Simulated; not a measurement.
# TiRu, PBE: a self-consistent calculation at fixed positions

Program: an electronic-structure code (development build), plane waves with its own PAW datasets. The cell is strained, with displaced atoms. It was generated, and needn't be a real material.

## Input

Lengths are in Å, energies in eV and positions fractional. Keys for the starting density, mixing and convergence are left out.

```yaml
crystal:
  lattice:
    - [3.001769, 0.062716, -0.027034]
    - [0.062716, 3.098349, 0.00661]
    - [-0.027034, 0.00661, 3.107081]
  atoms:
    - { symbol: Ti, position: [0.496872, 0.424351, 0.478126] }
    - { symbol: Ru, position: [0.974695, 0.93704, 0.027092] }
kpoints:
  mp_grid: { grid: [6, 6, 6], shift: [0.0, 0.5, 0.5] }
magnetization:
  spin_polarized: false
scf:
  occupations: { method: fermi_dirac }
  lower_state_search: "off"
hamiltonian:
  pseudopotentials: { kind: paw }
  xc: pbe
basis:
  ecutwfc: 420
```

## Result

- Free energy: -8379.7577 eV per cell, -4189.8788 eV per atom (its zero depends on the PAW datasets)
- Energy extrapolated to zero smearing: -8379.7508 eV per cell
- Valence electrons: 28
- k-points at the start of the run: 108
- Spin: not polarised

Electrons near each atom are the smooth valence density's integral over a sphere (radii in Å: Ti 1.40, Ru 1.40). The spheres may overlap, only waves up to 11 Å⁻¹ are summed, and the values aren't ionic charges.

| Atom | Electrons |
|---|---|
| Ti 1 | 11.27 |
| Ru 2 | 15.36 |

Long-wave Fourier components of the smooth valence density, as its integral over the cell times exp(-iG·r), in electrons:

| h k l | d, Å | Re | Im |
|---|---|---|---|
| 0 0 1 | 3.107 | 2.40 | -2.75 |
| 0 1 0 | 3.096 | 2.54 | 0.40 |
| 1 0 0 | 2.999 | 2.26 | 1.40 |
| 1 1 0 | 2.200 | 10.4 | 6.07 |
| 0 1 1 | 2.198 | 10.9 | 4.57 |
| 0 1 -1 | 2.188 | 10.6 | 5.31 |
| 1 0 -1 | 2.177 | 11.5 | 1.50 |
| 1 0 1 | 2.139 | 11.5 | 0.74 |
| 1 -1 0 | 2.111 | 10.7 | -3.71 |
| 1 1 -1 | 1.804 | -0.35 | 1.68 |
| 1 1 1 | 1.787 | 1.00 | -0.68 |
| 1 -1 -1 | 1.759 | 1.17 | 1.92 |
| 1 -1 1 | 1.734 | 0.30 | -0.50 |
| 0 0 2 | 1.553 | 6.24 | -0.26 |

This state isn't known to be the ground state.
